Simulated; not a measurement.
# Bi4O10Ge2, PBE: a self-consistent calculation at fixed positions

Program: an electronic-structure code (development build), plane waves with its own PAW datasets. The cell is strained, with displaced atoms. It was generated, and needn't be a real material.

## Input

Lengths are in Å, energies in eV and positions fractional. Keys for the starting density, mixing and convergence are left out.

```yaml
crystal:
  lattice:
    - [-0.002086, 5.399372, -0.003501]
    - [7.715531, -2.70266, 0.010893]
    - [-0.006275, 0.003426, -5.28549]
  atoms:
    - { symbol: Bi, position: [0.397252, 0.34278, 0.747944] }
    - { symbol: Bi, position: [0.618884, 0.65191, 0.248071] }
    - { symbol: Bi, position: [0.058235, 0.65836, 0.750434] }
    - { symbol: Bi, position: [0.957643, 0.340746, 0.262973] }
    - { symbol: O, position: [0.578128, 0.000291, 0.466274] }
    - { symbol: O, position: [0.427784, 0.006774, 0.984853] }
    - { symbol: O, position: [0.265833, 0.196959, 0.339623] }
    - { symbol: O, position: [0.741822, 0.811761, 0.834956] }
    - { symbol: O, position: [0.081909, 0.82473, 0.327945] }
    - { symbol: O, position: [0.921693, 0.194283, 0.831043] }
    - { symbol: Ge, position: [0.679829, 0.005086, 0.790541] }
    - { symbol: Ge, position: [0.29787, 0.994846, 0.292756] }
    - { symbol: O, position: [0.739645, 0.507671, 0.510338] }
    - { symbol: O, position: [0.267812, 0.49281, 0.021015] }
    - { symbol: O, position: [0.228006, 0.496084, 0.513882] }
    - { symbol: O, position: [0.750879, 0.498042, 0.027562] }
kpoints:
  mp_grid: { grid: [4, 3, 4], shift: [0.0, 0.0, 0.5] }
magnetization:
  spin_polarized: false
scf:
  occupations: { method: fermi_dirac }
  lower_state_search: "off"
hamiltonian:
  pseudopotentials: { kind: paw }
  xc: pbe
basis:
  ecutwfc: 420
```

## Result

- Free energy: -63845.1907 eV per cell, -3990.3244 eV per atom (its zero depends on the PAW datasets)
- Energy extrapolated to zero smearing: -63845.1907 eV per cell
- Valence electrons: 148
- k-points at the start of the run: 24
- Spin: not polarised

Electrons near each atom are the smooth valence density's integral over a sphere (radii in Å: Bi 1.40, O 0.95, Ge 1.40). The spheres may overlap, only waves up to 11 Å⁻¹ are summed, and the values aren't ionic charges.

| Atom | Electrons |
|---|---|
| Bi 1 | 12.78 |
| Bi 2 | 12.98 |
| Bi 3 | 12.71 |
| Bi 4 | 12.86 |
| O 5 | 5.82 |
| O 6 | 5.89 |
| O 7 | 5.76 |
| O 8 | 5.73 |
| O 9 | 5.99 |
| O 10 | 5.78 |
| Ge 11 | 15.36 |
| Ge 12 | 16.12 |
| O 13 | 5.80 |
| O 14 | 5.77 |
| O 15 | 5.80 |
| O 16 | 5.78 |

Long-wave Fourier components of the smooth valence density, as the integral over the cell of the density times exp(-iG·r), in electrons:

| h k l | d, Å | Re | Im |
|---|---|---|---|
| 0 1 0 | 7.715 | -6.26 | -1.14 |
| 0 0 1 | 5.285 | -1.11 | -1.40 |
| 1 -1 0 | 5.098 | -4.90 | -1.24 |
| 1 0 0 | 5.095 | -5.50 | -0.54 |
| 0 1 -1 | 4.365 | -0.15 | 0.46 |
| 0 1 1 | 4.355 | 0.78 | 0.84 |
| 0 2 0 | 3.857 | 21.8 | 0.90 |
| 1 -2 0 | 3.725 | -29.1 | -1.07 |
| 1 1 0 | 3.723 | -24.6 | -0.03 |
| 1 -1 1 | 3.673 | -13.1 | 4.55 |
| 1 0 1 | 3.669 | -14.5 | 6.57 |
| 1 0 -1 | 3.667 | 10.9 | 9.28 |
| 1 -1 -1 | 3.666 | 14.1 | 8.98 |
| 0 2 -1 | 3.119 | -1.70 | 1.23 |

This state isn't known to be the ground state.
